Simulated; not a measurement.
# Nb2Cu4Se8K2, a composed functional: a self-consistent calculation at fixed positions

Program: an electronic-structure code (development build), plane waves with its own PAW datasets. The cell is a slab in vacuum. It was generated, and needn't be a real material.

## Input

Lengths are in Å, energies in eV and positions fractional. Keys for the starting density, mixing and convergence are left out.

```yaml
crystal:
  lattice:
    - [7.363662, 0.0, 0.0]
    - [0.421439, -9.506094, 0.0]
    - [0.0, 0.0, 21.31361536]
  atoms:
    - { symbol: Nb, position: [0.750838, 0.251521, 0.40874591] }
    - { symbol: Nb, position: [0.255107, 0.843411, 0.46519214] }
    - { symbol: Cu, position: [0.005312, 0.038817, 0.42990652] }
    - { symbol: Cu, position: [0.498347, 0.048978, 0.43245354] }
    - { symbol: Se, position: [0.751123, 0.099224, 0.49877974] }
    - { symbol: Se, position: [0.243027, 0.086142, 0.50044724] }
    - { symbol: K, position: [0.748802, 0.76091, 0.54696802] }
    - { symbol: K, position: [0.250612, 0.426839, 0.45126576] }
    - { symbol: Se, position: [0.748772, 0.481684, 0.44515337] }
    - { symbol: Se, position: [0.252117, 0.704222, 0.55484782] }
    - { symbol: Cu, position: [0.75103, 0.333296, 0.53908941] }
    - { symbol: Cu, position: [0.255447, 0.946535, 0.59322613] }
    - { symbol: Se, position: [0.015929, 0.382748, 0.60119329] }
    - { symbol: Se, position: [0.991182, 0.805844, 0.40045506] }
    - { symbol: Se, position: [0.499612, 0.38226, 0.60119389] }
    - { symbol: Se, position: [0.506337, 0.795227, 0.39880611] }
kpoints:
  mp_grid: { grid: [3, 2, 1], shift: [0.0, 0.5, 0.0] }
magnetization:
  spin_polarized: false
scf:
  occupations: { method: fermi_dirac, width: 0.0602 }
  lower_state_search: "off"
hamiltonian:
  pseudopotentials: { kind: paw }
  xc:
    exchange: { pbe: { weight: 1.0, kappa: 0.665, mu: 0.1499 } }
    correlation: lda
efield:
  axis: 3
  dipole_correction: true
basis:
  ecutwfc: 420
```

## Result

- Free energy: -82441.9661 eV per cell, -5152.6229 eV per atom (its zero depends on the PAW datasets)
- Energy extrapolated to zero smearing: -82441.8855 eV per cell
- Valence electrons: 248
- k-points at the start of the run: 3
- Spin: not polarised

Electrons near each atom are the smooth valence density's integral over a sphere (radii in Å: Nb 1.40, Cu 1.40, Se 1.40, K 1.40). The spheres may overlap, only waves up to 11 Å⁻¹ are summed, and the values aren't ionic charges.

| Atom | Electrons |
|---|---|
| Nb 1 | 11.37 |
| Nb 2 | 11.72 |
| Cu 3 | 18.75 |
| Cu 4 | 18.58 |
| Se 5 | 15.22 |
| Se 6 | 15.27 |
| K 7 | 7.80 |
| K 8 | 7.81 |
| Se 9 | 15.14 |
| Se 10 | 15.16 |
| Cu 11 | 18.70 |
| Cu 12 | 18.26 |
| Se 13 | 14.75 |
| Se 14 | 15.12 |
| Se 15 | 14.78 |
| Se 16 | 15.10 |

Long-wave Fourier components of the smooth valence density, as its integral over the cell times exp(-iG·r), in electrons:

| h k l | d, Å | Re | Im |
|---|---|---|---|
| 0 0 1 | 21.314 | -221 | -10.5 |
| 0 0 2 | 10.657 | 151 | 18.9 |
| 0 1 0 | 9.506 | 35.9 | -12.7 |
| 0 1 1 | 8.682 | -21.2 | -8.96 |
| 0 1 -1 | 8.682 | -46.5 | 35.3 |
| 1 0 0 | 7.356 | -0.53 | -1.01 |
| 0 0 3 | 7.104 | -62.3 | -23.6 |
| 0 1 2 | 7.094 | 10.0 | 22.4 |
| 0 1 -2 | 7.094 | 45.8 | -51.0 |
| 1 0 1 | 6.954 | 16.5 | -0.54 |
| 1 0 -1 | 6.954 | -15.7 | 0.37 |
| 1 0 2 | 6.054 | -25.7 | 3.74 |
| 1 0 -2 | 6.054 | 25.3 | 2.17 |
| 1 1 0 | 5.947 | 45.1 | -34.7 |

This state isn't known to be the ground state.
